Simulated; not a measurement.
# RbIH3, r2SCAN: a self-consistent calculation at fixed positions

Program: an electronic-structure code (development build), plane waves with its own PAW datasets. The cell is a known structure type with other elements put in, then strained and with its atoms displaced. It was generated, and needn't be a real material.

## Input

Lengths are in Å, energies in eV and positions fractional. Keys for the starting density, mixing and convergence are left out.

```yaml
crystal:
  lattice:
    - [4.994643, 0.008924, -0.067523]
    - [0.008924, 4.714472, -0.093188]
    - [-0.067523, -0.093188, 4.75005]
  atoms:
    - { symbol: Rb, position: [0.997831, 0.006198, 0.98864] }
    - { symbol: I, position: [0.509022, 0.503443, 0.501534] }
    - { symbol: H, position: [0.991105, 0.496527, 0.48809] }
    - { symbol: H, position: [0.49961, 0.994974, 0.509088] }
    - { symbol: H, position: [0.497634, 0.489638, 0.994135] }
kpoints:
  mp_grid: { grid: [4, 4, 4], shift: [0.5, 0.5, 0.0] }
magnetization:
  spin_polarized: false
scf:
  occupations: { method: fermi_dirac }
  lower_state_search: "off"
hamiltonian:
  pseudopotentials: { kind: paw }
  xc: r2scan
basis:
  ecutwfc: 500
```

## Result

- Free energy: -10851.3402 eV per cell, -2170.2680 eV per atom (its zero depends on the PAW datasets)
- Energy extrapolated to zero smearing: -10851.3056 eV per cell
- Valence electrons: 29
- k-points at the start of the run: 32
- Spin: not polarised

Electrons near each atom are the smooth valence density's integral over a sphere (radii in Å: Rb 1.40, I 1.40, H 0.66). The spheres may overlap, only waves up to 11 Å⁻¹ are summed, and the values aren't ionic charges.

| Atom | Electrons |
|---|---|
| Rb 1 | 7.43 |
| I 2 | 14.90 |
| H 3 | 0.52 |
| H 4 | 0.55 |
| H 5 | 0.54 |

Long-wave Fourier components of the smooth valence density, as its integral over the cell times exp(-iG·r), in electrons:

| h k l | d, Å | Re | Im |
|---|---|---|---|
| 1 0 0 | 4.993 | -8.23 | 0.89 |
| 0 0 1 | 4.746 | -8.13 | 0.59 |
| 0 1 0 | 4.712 | -8.09 | -0.02 |
| 1 0 -1 | 3.488 | 15.4 | -0.73 |
| 1 1 0 | 3.432 | 15.2 | -1.00 |
| 1 -1 0 | 3.422 | 15.2 | -0.17 |
| 0 1 -1 | 3.411 | 15.1 | -0.80 |
| 1 0 1 | 3.393 | 15.0 | -0.49 |
| 0 1 1 | 3.280 | 14.6 | -0.16 |
| 1 1 -1 | 2.846 | -3.64 | 0.36 |
| 1 -1 1 | 2.788 | -3.64 | 0.88 |
| 1 -1 -1 | 2.763 | -3.61 | 0.10 |
| 1 1 1 | 2.720 | -3.57 | 1.11 |
| 2 0 0 | 2.497 | 13.2 | -0.81 |

This state isn't known to be the ground state.
